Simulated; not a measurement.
# Mn2VGa, revPBE +U with spin-orbit coupling: a self-consistent calculation at fixed positions

Program: an electronic-structure code (development build), plane waves with its own PAW datasets. The cell is strained, with displaced atoms. It was generated, and needn't be a real material.

## Input

Lengths are in Å, energies in eV and positions fractional. Keys for the starting density, mixing and convergence are left out.

```yaml
crystal:
  lattice:
    - [0.007164, 3.100911, 3.140915]
    - [3.050942, 0.053312, 3.094767]
    - [3.078984, 3.082805, 0.02527]
  atoms:
    - { symbol: Mn, position: [0.250921, 0.271191, 0.231002], spin: 4.5, spin_axis: [0.70666, 0.70753, 0.0058] }
    - { symbol: Mn, position: [0.817328, 0.726409, 0.80902], spin: 4.5, spin_axis: [0.70666, 0.70753, 0.0058] }
    - { symbol: V, position: [0.564033, 0.494572, 0.455969], spin: 2, spin_axis: [0.70666, 0.70753, 0.0058] }
    - { symbol: Ga, position: [0.000407, 0.977404, 0.963731] }
kpoints:
  mp_grid: { grid: [5, 5, 5], shift: [0.5, 0.5, 0.0] }
magnetization:
  noncollinear: true
  spin_orbit: true
scf:
  occupations: { method: fermi_dirac }
hamiltonian:
  pseudopotentials: { kind: paw_fr }
  xc: revpbe
  hubbard:
    projectors: all-electron-ortho-atomic
    sites:
      - { species: Mn, l: d, u_eff: 3.43 }
      - { species: V, l: d, u_eff: 3.36 }
basis:
  ecutwfc: 420
```

## Result

- Free energy: -14500.1527 eV per cell, -3625.0382 eV per atom (its zero depends on the PAW datasets)
- Energy extrapolated to zero smearing: -14500.1207 eV per cell
- Valence electrons: 56
- k-points at the start of the run: 125
- Spin: spinor wavefunctions
- Total spin moment of the cell: about (3.6, 0.3, 3.1) μB

Electrons near each atom are the smooth valence density's integral over a sphere (radii in Å: Mn 1.40, V 1.40, Ga 1.40). The spheres may overlap, only waves up to 11 Å⁻¹ are summed, and the values aren't ionic charges. The spin moments are the program's own, under a smooth weight round each atom that overlaps its neighbours', so an atom can show some of a neighbour's spin and they needn't add up to the total.

| Atom | Electrons | Spin moment (x, y, z), μB |
|---|---|---|
| Mn 1 | 14.45 | 2.75, 0.20, 2.34 |
| Mn 2 | 14.70 | 2.62, 0.20, 2.24 |
| V 3 | 12.32 | -1.81, -0.14, -1.55 |
| Ga 4 | 12.56 | 0.07, 0.01, 0.06 |

Eigenvalues of the Hubbard occupation matrices (spin and orbital together):

- Mn 1 3d: 0.11 0.12 0.15 0.17 0.19 0.96 0.96 0.97 0.97 0.97
- Mn 2 3d: 0.12 0.14 0.17 0.20 0.23 0.95 0.96 0.96 0.97 0.97
- V 3 3d: 0.06 0.07 0.08 0.09 0.10 0.47 0.51 0.85 0.85 0.87

Long-wave Fourier components of the smooth valence density, as the integral over the cell of the density times exp(-iG·r), in electrons:

| h k l | d, Å | Re | Im |
|---|---|---|---|
| 1 1 1 | 3.586 | -6.79 | 6.73 |
| 1 0 0 | 3.574 | 5.97 | 2.67 |
| 0 0 1 | 3.547 | 6.19 | -1.02 |
| 0 1 0 | 3.504 | -2.70 | 1.08 |
| 1 1 0 | 3.104 | -3.47 | 2.54 |
| 1 0 1 | 3.064 | -0.33 | 7.34 |
| 0 1 1 | 3.061 | -4.05 | 8.49 |
| 2 1 1 | 2.207 | 24.7 | -7.78 |
| 1 0 -1 | 2.187 | 28.4 | -7.10 |
| 1 1 2 | 2.178 | 24.6 | -0.79 |
| 1 2 1 | 2.172 | 27.8 | -1.89 |
| 0 1 -1 | 2.156 | 28.1 | -0.14 |
| 1 -1 0 | 2.153 | 27.6 | -7.03 |
| 2 1 0 | 1.881 | -0.82 | 6.21 |

This state isn't known to be the ground state.
